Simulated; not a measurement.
# Nd2Ag2Ge2, a composed functional: a self-consistent calculation at fixed positions

Program: an electronic-structure code (development build), plane waves with its own PAW datasets. The cell is a known structure type with other elements put in, at an estimated volume. It was generated, and needn't be a real material.

## Input

Lengths are in Å, energies in eV and positions fractional. Keys for the starting density, mixing and convergence are left out.

```yaml
crystal:
  lattice:
    - [2.27827, 3.946077, 0.0]
    - [-2.27827, 3.946077, 0.0]
    - [0.0, 0.0, 7.731739]
  atoms:
    - { symbol: Nd, position: [0.0, 0.0, 0.25] }
    - { symbol: Nd, position: [0.0, 0.0, 0.75] }
    - { symbol: Ag, position: [0.3333, 0.3334, 0.0052] }
    - { symbol: Ag, position: [0.6666, 0.6667, 0.5052] }
    - { symbol: Ge, position: [0.3333, 0.3334, 0.4547] }
    - { symbol: Ge, position: [0.6666, 0.6667, 0.9547] }
kpoints:
  mp_grid: { grid: [3, 3, 1], shift: [0, 0, 0] }
magnetization:
  spin_polarized: false
scf:
  occupations: { method: fermi_dirac }
hamiltonian:
  pseudopotentials: { kind: paw }
  xc: { exchange: pbesol, correlation: pbesol, exx: { coeff: 0.325 } }
basis:
  ecutwfc: 420
```

## Result

The hybrid ran on the mesh above. Its free energy and density were then corrected to a 5×5×3 mesh, by adding the change that a PBEsol run showed between the two meshes.

- Free energy: -38182.3950 eV per cell, -6363.7325 eV per atom (its zero depends on the PAW datasets)
- Valence electrons: 94
- k-points at the start of the run: 4
- Spin: not polarised

Electrons near each atom are the smooth valence density's integral over a sphere (radii in Å: Nd 1.40, Ag 1.40, Ge 1.40). The spheres may overlap, only waves up to 11 Å⁻¹ are summed, and the values aren't ionic charges.

| Atom | Electrons |
|---|---|
| Nd 1 | 11.46 |
| Nd 2 | 11.46 |
| Ag 3 | 18.21 |
| Ag 4 | 18.21 |
| Ge 5 | 12.97 |
| Ge 6 | 12.97 |

Long-wave Fourier components of the smooth valence density, as the integral over the cell of the density times exp(-iG·r), in electrons:

| h k l | d, Å | Re | Im |
|---|---|---|---|
| 0 1 0 | 3.946 | -8.76 | 0.01 |
| 1 0 0 | 3.946 | -8.76 | -0.01 |
| 1 1 0 | 3.946 | -8.75 | 0.00 |
| 0 0 2 | 3.866 | 30.8 | 10.0 |
| 1 0 1 | 3.515 | -5.97 | -6.68 |
| 1 0 -1 | 3.515 | 5.97 | -6.68 |
| 0 1 1 | 3.515 | -5.97 | -6.68 |
| 0 1 -1 | 3.515 | 5.97 | -6.68 |
| 1 1 1 | 3.515 | 5.98 | 6.68 |
| 1 1 -1 | 3.515 | -5.98 | 6.68 |
| 0 1 2 | 2.761 | -31.3 | -4.18 |
| 0 1 -2 | 2.761 | -31.3 | 4.19 |
| 1 0 2 | 2.761 | -31.3 | -4.19 |
| 1 0 -2 | 2.761 | -31.3 | 4.18 |

This state isn't known to be the ground state. Spin polarisation was switched off, and a magnetic state may lie much lower.
